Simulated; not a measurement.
# CuI, PBE: a self-consistent calculation at fixed positions

Program: an electronic-structure code (development build), plane waves with its own PAW datasets. The cell is a known structure type with other elements put in, at an estimated volume. It was generated, and needn't be a real material.

## Input

Lengths are in Å, energies in eV and positions fractional. Keys for the starting density, mixing and convergence are left out.

```yaml
crystal:
  lattice:
    - [0.0, 3.16374362, 3.16374362]
    - [3.16374362, 0.0, 3.16374362]
    - [3.16374362, 3.16374362, 0.0]
  atoms:
    - { symbol: Cu, position: [0.25, 0.25, 0.25], spin: 1, spin_axis: [1.0, 0.0, 0.0] }
    - { symbol: I, position: [0.0, 0.0, 0.0] }
kpoints:
  mp_grid: { grid: [5, 5, 5], shift: [0.0, 0.0, 0.0] }
magnetization:
  noncollinear: true
  spin_orbit: false
  spin_spiral: { q: [-0.339, 0.247, 0.402] }
scf:
  occupations: { method: cold, width: 0.024 }
hamiltonian:
  pseudopotentials: { kind: paw }
  xc: pbe
basis:
  ecutwfc: 420
```

## Result

- Free energy: -14138.2801 eV per cell, -7069.1401 eV per atom (its zero depends on the PAW datasets)
- Energy extrapolated to zero smearing: -14138.2801 eV per cell
- Valence electrons: 36
- k-points at the start of the run: 63
- Spin: spinor wavefunctions, with every site's spin moment under 0.01 μB

Electrons near each atom are the smooth valence density's integral over a sphere (radii in Å: Cu 1.40, I 1.40). The spheres may overlap, only waves up to 11 Å⁻¹ are summed, and the values aren't ionic charges.

| Atom | Electrons |
|---|---|
| Cu 1 | 18.23 |
| I 2 | 15.09 |

Long-wave Fourier components of the smooth valence density, as its integral over the cell times exp(-iG·r), in electrons:

| h k l | d, Å | Re | Im |
|---|---|---|---|
| 0 0 1 | 3.653 | 11.7 | -15.7 |
| 0 1 0 | 3.653 | 11.7 | -15.7 |
| 1 0 0 | 3.653 | 11.7 | -15.7 |
| 1 1 1 | 3.653 | 11.7 | 15.7 |
| 0 1 1 | 3.164 | -4.37 | 0.00 |
| 1 0 1 | 3.164 | -4.37 | 0.00 |
| 1 1 0 | 3.164 | -4.37 | 0.00 |
| 0 1 -1 | 2.237 | 19.9 | 0.00 |
| 1 0 -1 | 2.237 | 19.9 | 0.00 |
| 1 1 2 | 2.237 | 19.9 | 0.00 |
| 1 2 1 | 2.237 | 19.9 | 0.00 |
| 1 -1 0 | 2.237 | 19.9 | 0.00 |
| 2 1 1 | 2.237 | 19.9 | 0.00 |
| 0 1 2 | 1.908 | 6.06 | 11.0 |

This state isn't known to be the ground state.
